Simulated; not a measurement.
# Au6Sn8Li2, PBE: a self-consistent calculation at fixed positions

Program: an electronic-structure code (development build), plane waves with its own PAW datasets. The cell matches entry 7209416 of the Crystallography Open Database, at 1.047 times its volume per atom.

## Input

Lengths are in Å, energies in eV and positions fractional. Keys for the starting density, mixing and convergence are left out.

```yaml
crystal:
  lattice:
    - [4.55225, 0.0, 0.0]
    - [-2.276125, 3.942366, 0.0]
    - [0.0, 0.0, 20.874084]
  atoms:
    - { symbol: Au, position: [0.3333, 0.6667, 0.34576] }
    - { symbol: Au, position: [0.6666, 0.3333, 0.84576] }
    - { symbol: Sn, position: [0.0, 0.0, 0.02937] }
    - { symbol: Sn, position: [0.0, 0.0, 0.52937] }
    - { symbol: Au, position: [0.0, 0.0, 0.16473] }
    - { symbol: Au, position: [0.0, 0.0, 0.66473] }
    - { symbol: Au, position: [0.3333, 0.6667, 0.48426] }
    - { symbol: Au, position: [0.6666, 0.3333, 0.98426] }
    - { symbol: Sn, position: [0.6667, 0.3333, 0.40817] }
    - { symbol: Sn, position: [0.3334, 0.6667, 0.90817] }
    - { symbol: Sn, position: [0.0, 0.0, 0.29581] }
    - { symbol: Sn, position: [0.0, 0.0, 0.79581] }
    - { symbol: Sn, position: [0.6667, 0.3333, 0.12513] }
    - { symbol: Sn, position: [0.3334, 0.6667, 0.62513] }
    - { symbol: Li, position: [0.3333, 0.6667, 0.211] }
    - { symbol: Li, position: [0.6666, 0.3333, 0.711] }
kpoints:
  mp_grid: { grid: [5, 5, 1], shift: [0.0, 0.0, 0.5] }
magnetization:
  spin_polarized: false
scf:
  occupations: { method: fermi_dirac }
  lower_state_search: "off"
hamiltonian:
  pseudopotentials: { kind: paw }
  xc: pbe
basis:
  ecutwfc: 420
```

## Result

- Free energy: -127503.6213 eV per cell, -7968.9763 eV per atom (its zero depends on the PAW datasets)
- Energy extrapolated to zero smearing: -127503.5161 eV per cell
- Valence electrons: 232
- k-points at the start of the run: 9
- Spin: not polarised

Electrons near each atom are the smooth valence density's integral over a sphere (radii in Å: Au 1.40, Sn 1.40, Li 1.40). The spheres may overlap, only waves up to 11 Å⁻¹ are summed, and the values aren't ionic charges.

| Atom | Electrons |
|---|---|
| Au 1 | 17.90 |
| Au 2 | 17.90 |
| Sn 3 | 12.21 |
| Sn 4 | 12.21 |
| Au 5 | 17.98 |
| Au 6 | 17.98 |
| Au 7 | 17.89 |
| Au 8 | 17.89 |
| Sn 9 | 12.12 |
| Sn 10 | 12.12 |
| Sn 11 | 12.21 |
| Sn 12 | 12.21 |
| Sn 13 | 12.24 |
| Sn 14 | 12.24 |
| Li 15 | 2.68 |
| Li 16 | 2.68 |

Long-wave Fourier components of the smooth valence density, as the integral over the cell of the density times exp(-iG·r), in electrons:

| h k l | d, Å | Re | Im |
|---|---|---|---|
| 0 0 2 | 10.437 | 13.3 | 9.09 |
| 0 0 4 | 5.218 | -20.7 | 2.70 |
| 0 1 0 | 3.942 | 17.7 | 0.00 |
| 1 0 0 | 3.942 | 17.7 | 0.00 |
| 1 -1 0 | 3.942 | 17.7 | 0.00 |
| 0 1 1 | 3.874 | 4.80 | -34.9 |
| 0 1 -1 | 3.874 | -4.80 | -34.9 |
| 1 0 1 | 3.874 | -4.81 | 34.9 |
| 1 0 -1 | 3.874 | 4.79 | 34.9 |
| 1 -1 1 | 3.874 | 4.81 | -34.9 |
| 1 -1 -1 | 3.874 | -4.79 | -34.9 |
| 0 1 2 | 3.688 | -21.8 | -34.1 |
| 0 1 -2 | 3.688 | -21.8 | 34.1 |
| 1 0 2 | 3.688 | -21.8 | -34.1 |

This state isn't known to be the ground state.
